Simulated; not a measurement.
# NiCr2S4Se, PBE: a self-consistent calculation at fixed positions

Program: an electronic-structure code (development build), plane waves with its own PAW datasets. The cell is a crystal's, with a point defect. It was generated, and needn't be a real material.

## Input

Lengths are in Å, energies in eV and positions fractional. Keys for the starting density, mixing and convergence are left out.

```yaml
crystal:
  lattice:
    - [0.03063, 3.776852, 0.053]
    - [6.330568, 0.053199, -0.044369]
    - [-2.99959, 1.776436, -5.972183]
  atoms:
    - { symbol: Ni, position: [0.461826, 0.522939, 0.020715] }
    - { symbol: Cr, position: [0.281072, 0.762324, 0.507534] }
    - { symbol: Cr, position: [0.73175, 0.231123, 0.498159] }
    - { symbol: S, position: [0.844257, 0.475247, 0.275718] }
    - { symbol: S, position: [0.127064, 0.512843, 0.741852] }
    - { symbol: S, position: [0.343717, 0.962006, 0.245819] }
    - { symbol: S, position: [0.633839, 0.055941, 0.785303] }
    - { symbol: Se, position: [0.852259, 0.982896, 0.978225] }
kpoints:
  mp_grid: { grid: [5, 3, 3], shift: [0.0, 0.0, 0.0] }
magnetization:
  spin_polarized: false
scf:
  occupations: { method: fermi_dirac }
  lower_state_search: "off"
hamiltonian:
  pseudopotentials: { kind: paw }
  xc: pbe
basis:
  ecutwfc: 420
```

## Result

- Free energy: -21669.0737 eV per cell, -2708.6342 eV per atom (its zero depends on the PAW datasets)
- Energy extrapolated to zero smearing: -21668.8377 eV per cell
- Valence electrons: 86
- k-points at the start of the run: 23
- Spin: not polarised

Electrons near each atom are the smooth valence density's integral over a sphere (radii in Å: Ni 1.38, Cr 1.40, S 1.32, Se 1.40). The spheres may overlap, only waves up to 11 Å⁻¹ are summed, and the values aren't ionic charges.

| Atom | Electrons |
|---|---|
| Ni 1 | 17.22 |
| Cr 2 | 12.94 |
| Cr 3 | 12.98 |
| S 4 | 5.22 |
| S 5 | 5.23 |
| S 6 | 5.34 |
| S 7 | 5.72 |
| Se 8 | 15.44 |

Long-wave Fourier components of the smooth valence density, as its integral over the cell times exp(-iG·r), in electrons:

| h k l | d, Å | Re | Im |
|---|---|---|---|
| 0 0 1 | 6.018 | 5.90 | 0.13 |
| 0 1 0 | 5.676 | -0.39 | 3.07 |
| 0 1 -1 | 5.527 | -3.59 | -0.09 |
| 1 0 0 | 3.632 | -10.1 | 6.29 |
| 1 0 1 | 3.573 | -5.92 | 8.91 |
| 0 1 1 | 3.439 | -2.62 | 6.31 |
| 0 1 -2 | 3.340 | -2.31 | -3.57 |
| 1 1 0 | 3.267 | 33.6 | 10.2 |
| 1 -1 1 | 3.218 | 31.9 | 11.1 |
| 0 2 -1 | 3.163 | 39.4 | -0.42 |
| 0 0 2 | 3.009 | 32.2 | 0.39 |
| 1 -1 0 | 2.887 | -5.82 | 13.2 |
| 1 1 -1 | 2.881 | 10.3 | 12.5 |
| 1 1 1 | 2.862 | -8.24 | 9.94 |

This state isn't known to be the ground state.
